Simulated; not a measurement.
# Mg2Zn2Ag4Lu3Se3, a composed functional: a self-consistent calculation at fixed positions

Program: an electronic-structure code (development build), plane waves with its own PAW datasets. The cell is a stack of two films. It was generated, and needn't be a real material.

## Input

Lengths are in Å, energies in eV and positions fractional. Keys for the starting density, mixing and convergence are left out.

```yaml
crystal:
  lattice:
    - [4.418944, -0.004198, 0.002292]
    - [2.205836, 3.822546, -0.004594]
    - [0.009615, -0.027809, 18.531388]
  atoms:
    - { symbol: Mg, position: [0.493256, 0.996297, 0.083354] }
    - { symbol: Mg, position: [0.832957, 0.322362, 0.295992] }
    - { symbol: Zn, position: [0.163754, 0.650827, 0.189544] }
    - { symbol: Zn, position: [0.500141, 0.977118, 0.408505] }
    - { symbol: Ag, position: [0.831007, 0.312562, 0.136785] }
    - { symbol: Ag, position: [0.163174, 0.657524, 0.350636] }
    - { symbol: Ag, position: [0.173307, 0.662339, 0.026415] }
    - { symbol: Ag, position: [0.51438, 0.979435, 0.244306] }
    - { symbol: Lu, position: [0.225204, 0.334148, 0.508526] }
    - { symbol: Lu, position: [0.545226, 0.679274, 0.680071] }
    - { symbol: Lu, position: [0.887361, 0.001411, 0.85246] }
    - { symbol: Se, position: [0.904463, 0.981841, 0.594894] }
    - { symbol: Se, position: [0.227936, 0.320941, 0.76661] }
    - { symbol: Se, position: [0.561482, 0.683155, 0.939698] }
kpoints:
  mp_grid: { grid: [5, 5, 1], shift: [0.5, 0.0, 0.0] }
magnetization:
  spin_polarized: false
scf:
  occupations: { method: fermi_dirac }
  lower_state_search: "off"
hamiltonian:
  pseudopotentials: { kind: paw }
  xc: { exchange: r2scan, correlation: pbesol }
basis:
  ecutwfc: 500
```

## Result

- Free energy: -101693.5174 eV per cell, -7263.8227 eV per atom (its zero depends on the PAW datasets)
- Energy extrapolated to zero smearing: -101693.4340 eV per cell
- Valence electrons: 243
- k-points at the start of the run: 13
- Spin: not polarised

Electrons near each atom are the smooth valence density's integral over a sphere (radii in Å: Mg 1.40, Zn 1.40, Ag 1.40, Lu 1.40, Se 1.40). The spheres may overlap, only waves up to 11 Å⁻¹ are summed, and the values aren't ionic charges.

| Atom | Electrons |
|---|---|
| Mg 1 | 9.00 |
| Mg 2 | 9.04 |
| Zn 3 | 11.26 |
| Zn 4 | 11.40 |
| Ag 5 | 18.16 |
| Ag 6 | 18.13 |
| Ag 7 | 18.16 |
| Ag 8 | 18.16 |
| Lu 9 | 22.80 |
| Lu 10 | 22.69 |
| Lu 11 | 22.63 |
| Se 12 | 15.13 |
| Se 13 | 15.13 |
| Se 14 | 15.18 |

Long-wave Fourier components of the smooth valence density, as its integral over the cell times exp(-iG·r), in electrons:

| h k l | d, Å | Re | Im |
|---|---|---|---|
| 0 0 1 | 18.531 | 3.45 | -9.33 |
| 0 0 2 | 9.266 | -12.3 | -6.81 |
| 0 0 3 | 6.177 | -3.07 | 4.06 |
| 0 0 4 | 4.633 | -4.88 | -5.35 |
| 1 0 0 | 3.829 | -2.07 | -14.8 |
| 0 1 0 | 3.825 | 4.70 | 17.4 |
| 1 1 0 | 3.823 | -3.08 | 13.9 |
| 1 0 1 | 3.752 | -6.78 | 20.2 |
| 1 0 -1 | 3.748 | 12.6 | 18.1 |
| 0 1 -1 | 3.748 | 4.76 | 13.3 |
| 1 1 -1 | 3.745 | 19.5 | -16.5 |
| 1 1 1 | 3.744 | 34.6 | 3.31 |
| 0 1 1 | 3.744 | -2.72 | 21.3 |
| 0 0 5 | 3.706 | -10.7 | -2.48 |

This state isn't known to be the ground state.
